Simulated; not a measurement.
# FeN2, a composed functional: a self-consistent calculation at fixed positions

Program: an electronic-structure code (development build), plane waves with its own PAW datasets. The cell is a known structure type with other elements put in, at an estimated volume. It was generated, and needn't be a real material.

## Input

Lengths are in Å, energies in eV and positions fractional. Keys for the starting density, mixing and convergence are left out.

```yaml
crystal:
  lattice:
    - [0.0, 2.349826, 2.349826]
    - [2.349826, 0.0, 2.349826]
    - [2.349826, 2.349826, 0.0]
  atoms:
    - { symbol: Fe, position: [0.0, 0.0, 0.0] }
    - { symbol: "N", position: [0.25, 0.25, 0.25] }
    - { symbol: "N", position: [0.75, 0.75, 0.75] }
kpoints:
  mp_grid: { grid: [7, 7, 7], shift: [0.0, 0.0, 0.0] }
magnetization:
  spin_polarized: false
scf:
  occupations: { method: fermi_dirac, width: 0.0693 }
  lower_state_search: "off"
hamiltonian:
  pseudopotentials: { kind: paw }
  xc: { exchange: r2scan, correlation: pbe }
basis:
  ecutwfc: 500
```

## Result

- Free energy: -5251.1979 eV per cell, -1750.3993 eV per atom (its zero depends on the PAW datasets)
- Energy extrapolated to zero smearing: -5251.1696 eV per cell
- Valence electrons: 26
- k-points at the start of the run: 20
- Spin: not polarised

Electrons near each atom are the smooth valence density's integral over a sphere (radii in Å: Fe 1.40, N 1.02). The spheres may overlap, only waves up to 11 Å⁻¹ are summed, and the values aren't ionic charges.

| Atom | Electrons |
|---|---|
| Fe 1 | 16.62 |
| N 2 | 4.70 |
| N 3 | 4.70 |

Long-wave Fourier components of the smooth valence density, as its integral over the cell times exp(-iG·r), in electrons:

| h k l | d, Å | Re | Im |
|---|---|---|---|
| 0 0 1 | 2.713 | 10.7 | 0.00 |
| 0 1 0 | 2.713 | 10.7 | 0.00 |
| 1 0 0 | 2.713 | 10.7 | 0.00 |
| 1 1 1 | 2.713 | 10.7 | 0.00 |
| 0 1 1 | 2.350 | 4.51 | 0.00 |
| 1 0 1 | 2.350 | 4.51 | 0.00 |
| 1 1 0 | 2.350 | 4.51 | 0.00 |
| 1 2 1 | 1.662 | 9.46 | 0.00 |
| 2 1 1 | 1.662 | 9.46 | 0.00 |
| 0 1 -1 | 1.662 | 9.46 | 0.00 |
| 1 0 -1 | 1.662 | 9.46 | 0.00 |
| 1 1 2 | 1.662 | 9.46 | 0.00 |
| 1 -1 0 | 1.662 | 9.46 | 0.00 |
| 0 1 2 | 1.417 | 5.36 | 0.00 |

This state isn't known to be the ground state.
